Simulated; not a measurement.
# Gd2Mn2Si2, r2SCAN: a self-consistent calculation at fixed positions

Program: an electronic-structure code (development build), plane waves with its own PAW datasets. The cell matches entry 1521339 of the Crystallography Open Database, at 0.967 times its volume per atom.

## Input

Lengths are in Å, energies in eV and positions fractional. Keys for the starting density, mixing and convergence are left out.

```yaml
crystal:
  lattice:
    - [3.97168969, 0.0, 0.0]
    - [0.0, 3.97168969, 0.0]
    - [0.0, 0.0, 7.08100055]
  atoms:
    - { symbol: Gd, position: [0.25, 0.25, 0.661] }
    - { symbol: Gd, position: [0.75, 0.75, 0.339] }
    - { symbol: Mn, position: [0.75, 0.25, 0.0] }
    - { symbol: Mn, position: [0.25, 0.75, 0.0] }
    - { symbol: Si, position: [0.25, 0.25, 0.22] }
    - { symbol: Si, position: [0.75, 0.75, 0.78] }
kpoints:
  mp_grid: { grid: [5, 5, 3], shift: [0.0, 0.0, 0.0] }
magnetization:
  spin_polarized: true
scf:
  occupations: { method: fermi_dirac }
hamiltonian:
  pseudopotentials: { kind: paw }
  xc: r2scan
basis:
  ecutwfc: 500
```

## Result

- Free energy: -27782.4462 eV per cell, -4630.4077 eV per atom (its zero depends on the PAW datasets)
- Energy extrapolated to zero smearing: -27782.4020 eV per cell
- Valence electrons: 74
- k-points at the start of the run: 38 (the crystal's symmetry wasn't imposed)
- Spin: collinear
- Total spin moment of the cell: about 15.6 μB

Electrons near each atom are the smooth valence density's integral over a sphere (radii in Å: Gd 1.40, Mn 1.40, Si 1.40). The spheres may overlap, only waves up to 11 Å⁻¹ are summed, and the values aren't ionic charges. The spin moments are the program's own, from other spheres that don't overlap.

| Atom | Electrons | Spin moment, μB |
|---|---|---|
| Gd 1 | 15.80 | 7.25 |
| Gd 2 | 15.80 | 7.25 |
| Mn 3 | 14.52 | -3.40 |
| Mn 4 | 14.49 | 3.47 |
| Si 5 | 3.63 | -0.05 |
| Si 6 | 3.63 | -0.05 |

Long-wave Fourier components of the smooth valence density, as its integral over the cell times exp(-iG·r), in electrons:

| h k l | d, Å | Re | Im |
|---|---|---|---|
| 0 0 1 | 7.081 | 12.1 | 0.00 |
| 0 0 2 | 3.541 | 9.15 | 0.00 |
| 0 1 1 | 3.464 | 16.6 | -0.04 |
| 0 1 -1 | 3.464 | -16.6 | -0.04 |
| 1 0 1 | 3.464 | 16.6 | 0.04 |
| 1 0 -1 | 3.464 | -16.6 | 0.04 |
| 1 1 0 | 2.808 | -1.44 | 0.00 |
| 1 -1 0 | 2.808 | 1.44 | 0.00 |
| 0 1 2 | 2.643 | -17.1 | 0.01 |
| 0 1 -2 | 2.643 | 17.1 | 0.01 |
| 1 0 2 | 2.643 | -17.1 | -0.01 |
| 1 0 -2 | 2.643 | 17.1 | -0.01 |
| 1 1 1 | 2.611 | 28.3 | 0.00 |
| 1 1 -1 | 2.611 | 28.3 | 0.00 |

This state isn't known to be the ground state.
